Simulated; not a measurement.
# Se4Al2Cu2, BLYP: a self-consistent calculation at fixed positions

Program: an electronic-structure code (development build), plane waves with its own PAW datasets. The cell is a crystal's, with a point defect. It was generated, and needn't be a real material.

## Input

Lengths are in Å, energies in eV and positions fractional. Keys for the starting density, mixing and convergence are left out.

```yaml
crystal:
  lattice:
    - [-0.013435, 5.982801, 0.171146]
    - [5.626769, -0.013435, -0.115653]
    - [2.919108, 2.81829, -5.247533]
  atoms:
    - { symbol: Se, position: [0.3492, 0.36304, 0.777582] }
    - { symbol: Se, position: [0.602577, 0.127647, 0.26593] }
    - { symbol: Al, position: [0.893589, 0.845455, 0.756294] }
    - { symbol: Se, position: [0.153703, 0.663719, 0.211723] }
    - { symbol: Cu, position: [0.96268, 0.00318, 0.98972] }
    - { symbol: Cu, position: [0.765597, 0.268328, 0.48104] }
    - { symbol: Se, position: [0.483486, 0.529767, 0.985658] }
    - { symbol: Al, position: [0.225187, 0.757086, 0.488112] }
kpoints:
  mp_grid: { grid: [4, 4, 4], shift: [0.5, 0.0, 0.5] }
magnetization:
  spin_polarized: false
scf:
  occupations: { method: fermi_dirac, width: 0.0127 }
  lower_state_search: "off"
hamiltonian:
  pseudopotentials: { kind: paw }
  xc: blyp
basis:
  ecutwfc: 420
```

## Result

- Free energy: -36269.0580 eV per cell, -4533.6322 eV per atom (its zero depends on the PAW datasets)
- Energy extrapolated to zero smearing: -36269.0575 eV per cell
- Valence electrons: 108
- k-points at the start of the run: 32
- Spin: not polarised

Electrons near each atom are the smooth valence density's integral over a sphere (radii in Å: Se 1.40, Al 1.40, Cu 1.40). The spheres may overlap, only waves up to 11 Å⁻¹ are summed, and the values aren't ionic charges.

| Atom | Electrons |
|---|---|
| Se 1 | 15.12 |
| Se 2 | 15.13 |
| Al 3 | 2.30 |
| Se 4 | 15.26 |
| Cu 5 | 18.61 |
| Cu 6 | 18.37 |
| Se 7 | 15.23 |
| Al 8 | 2.34 |

Long-wave Fourier components of the smooth valence density, as the integral over the cell of the density times exp(-iG·r), in electrons:

| h k l | d, Å | Re | Im |
|---|---|---|---|
| 1 0 0 | 5.335 | -4.87 | 4.84 |
| 0 0 1 | 5.265 | 16.4 | -11.6 |
| 1 0 1 | 5.067 | 11.8 | -21.7 |
| 0 1 1 | 5.048 | 9.82 | 9.12 |
| 0 1 0 | 4.876 | -3.50 | -20.2 |
| 1 -1 0 | 4.100 | -0.98 | 5.16 |
| 1 1 1 | 4.089 | 22.3 | 3.06 |
| 1 -1 -1 | 3.353 | 45.9 | -30.9 |
| 1 1 0 | 3.246 | 42.0 | 32.8 |
| 1 1 2 | 3.213 | 39.5 | -27.9 |
| 1 -1 1 | 3.128 | 36.9 | 44.6 |
| 1 0 -1 | 3.109 | -4.76 | -12.8 |
| 0 1 2 | 3.035 | 18.2 | -3.75 |
| 2 0 1 | 2.987 | 5.04 | 7.58 |

This state isn't known to be the ground state.
